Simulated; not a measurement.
# Ge2OsRhLa, PBEsol: a self-consistent calculation at fixed positions

Program: an electronic-structure code (development build), plane waves with its own PAW datasets. The cell is a crystal's, with a point defect. It was generated, and needn't be a real material.

## Input

Lengths are in Å, energies in eV and positions fractional. Keys for the starting density, mixing and convergence are left out.

```yaml
crystal:
  lattice:
    - [-0.005183, 4.169709, -0.003154]
    - [4.167806, -0.005183, 0.003678]
    - [2.076721, 2.086199, -5.202631]
  atoms:
    - { symbol: Ge, position: [0.417778, 0.354883, 0.236574] }
    - { symbol: Ge, position: [0.626253, 0.656636, 0.751032] }
    - { symbol: Os, position: [0.745889, 0.261512, 0.494015], spin: 2, spin_axis: [-0.24541, 0.08942, 0.96529] }
    - { symbol: Rh, position: [0.22217, 0.777817, 0.500097], spin: 1, spin_axis: [-0.06737, 0.02491, -0.99742] }
    - { symbol: La, position: [0.003649, 0.022766, 0.982234] }
kpoints:
  mp_grid: { grid: [5, 5, 4], shift: [0.0, 0.0, 0.5] }
magnetization:
  noncollinear: true
  spin_orbit: false
scf:
  occupations: { method: fermi_dirac }
hamiltonian:
  pseudopotentials: { kind: paw }
  xc: pbesol
basis:
  ecutwfc: 420
```

## Result

- Free energy: -32260.9093 eV per cell, -6452.1819 eV per atom (its zero depends on the PAW datasets)
- Energy extrapolated to zero smearing: -32260.8622 eV per cell
- Valence electrons: 72
- k-points at the start of the run: 50
- Spin: spinor wavefunctions, with every site's spin moment under 0.01 μB

Electrons near each atom are the smooth valence density's integral over a sphere (radii in Å: Ge 1.40, Os 1.40, Rh 1.40, La 1.40). The spheres may overlap, only waves up to 11 Å⁻¹ are summed, and the values aren't ionic charges.

| Atom | Electrons |
|---|---|
| Ge 1 | 13.58 |
| Ge 2 | 13.59 |
| Os 3 | 15.00 |
| Rh 4 | 16.49 |
| La 5 | 8.29 |

Long-wave Fourier components of the smooth valence density, as its integral over the cell times exp(-iG·r), in electrons:

| h k l | d, Å | Re | Im |
|---|---|---|---|
| 0 0 1 | 5.203 | -19.0 | 0.41 |
| 1 0 1 | 3.873 | -9.80 | 3.21 |
| 0 1 0 | 3.871 | -5.64 | 0.93 |
| 1 0 0 | 3.869 | -9.53 | 0.99 |
| 0 1 1 | 3.867 | -14.5 | -1.51 |
| 1 -1 0 | 2.951 | 3.27 | -5.95 |
| 1 1 1 | 2.944 | 3.28 | -2.74 |
| 1 0 2 | 2.669 | 17.2 | -1.73 |
| 0 1 -1 | 2.668 | 16.4 | -3.44 |
| 1 0 -1 | 2.665 | 11.5 | -0.71 |
| 0 1 2 | 2.664 | 14.0 | 2.14 |
| 0 0 2 | 2.601 | 2.14 | -0.16 |
| 1 -1 1 | 2.570 | 14.7 | 5.15 |
| 1 -1 -1 | 2.565 | 24.8 | 2.84 |

This state isn't known to be the ground state.
